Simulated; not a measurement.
# Ti2Ni2, a composed functional: a self-consistent calculation at fixed positions

Program: an electronic-structure code (development build), plane waves with its own PAW datasets. The cell matches entry 9015813 of the Crystallography Open Database, at 1.032 times its volume per atom.

## Input

Lengths are in Å, energies in eV and positions fractional. Keys for the starting density, mixing and convergence are left out.

```yaml
crystal:
  lattice:
    - [2.90565933, 0.0, 0.0]
    - [-0.5055047, 4.13852862, 0.0]
    - [0.0, 0.0, 4.68059908]
  atoms:
    - { symbol: Ti, position: [0.594, 0.2929, 0.25], spin: 1.0 }
    - { symbol: Ti, position: [0.406, 0.7071, 0.75], spin: -1.0 }
    - { symbol: Ni, position: [0.9666, 0.824, 0.75], spin: 2.0 }
    - { symbol: Ni, position: [0.0334, 0.176, 0.25], spin: -2.0 }
kpoints:
  mp_grid: { grid: [6, 4, 4], shift: [0, 0, 0] }
magnetization:
  spin_polarized: true
scf:
  occupations: { method: fermi_dirac }
hamiltonian:
  pseudopotentials: { kind: paw }
  xc:
    exchange: pbe
    correlation: pbe
    exx: { coeff: 0.471, omega: 0.208 }
basis:
  ecutwfc: 420
```

## Result

- Free energy: -16642.5647 eV per cell, -4160.6412 eV per atom (its zero depends on the PAW datasets)
- Energy extrapolated to zero smearing: -16642.5497 eV per cell
- Valence electrons: 60
- k-points at the start of the run: 42
- Spin: collinear
- Total spin moment of the cell: about 0.1 μB

Electrons near each atom are the smooth valence density's integral over a sphere (radii in Å: Ti 1.40, Ni 1.38). The spheres may overlap, only waves up to 11 Å⁻¹ are summed, and the values aren't ionic charges. The spin moments are the program's own, from other spheres that don't overlap.

| Atom | Electrons | Spin moment, μB |
|---|---|---|
| Ti 1 | 19.95 | 0.40 |
| Ti 2 | 19.95 | -0.37 |
| Ni 3 | 23.07 | 0.02 |
| Ni 4 | 23.07 | -0.03 |

Long-wave Fourier components of the smooth valence density, as its integral over the cell times exp(-iG·r), in electrons:

| h k l | d, Å | Re | Im |
|---|---|---|---|
| 0 1 0 | 4.138 | 8.99 | 0.00 |
| 0 1 1 | 3.100 | -39.4 | 0.00 |
| 0 1 -1 | 3.100 | 39.4 | 0.00 |
| 1 0 0 | 2.884 | 14.5 | 0.00 |
| 1 -1 0 | 2.514 | 11.6 | 0.00 |
| 1 0 1 | 2.455 | 1.85 | 0.00 |
| 1 0 -1 | 2.455 | -1.85 | 0.00 |
| 0 0 2 | 2.340 | -35.5 | 0.00 |
| 1 1 0 | 2.242 | 14.4 | 0.00 |
| 1 -1 1 | 2.214 | 7.50 | 0.00 |
| 1 -1 -1 | 2.214 | -7.50 | 0.00 |
| 0 2 0 | 2.069 | -22.2 | -0.01 |
| 0 1 2 | 2.037 | -6.99 | 0.01 |
| 0 1 -2 | 2.037 | -6.99 | 0.01 |

This state isn't known to be the ground state.
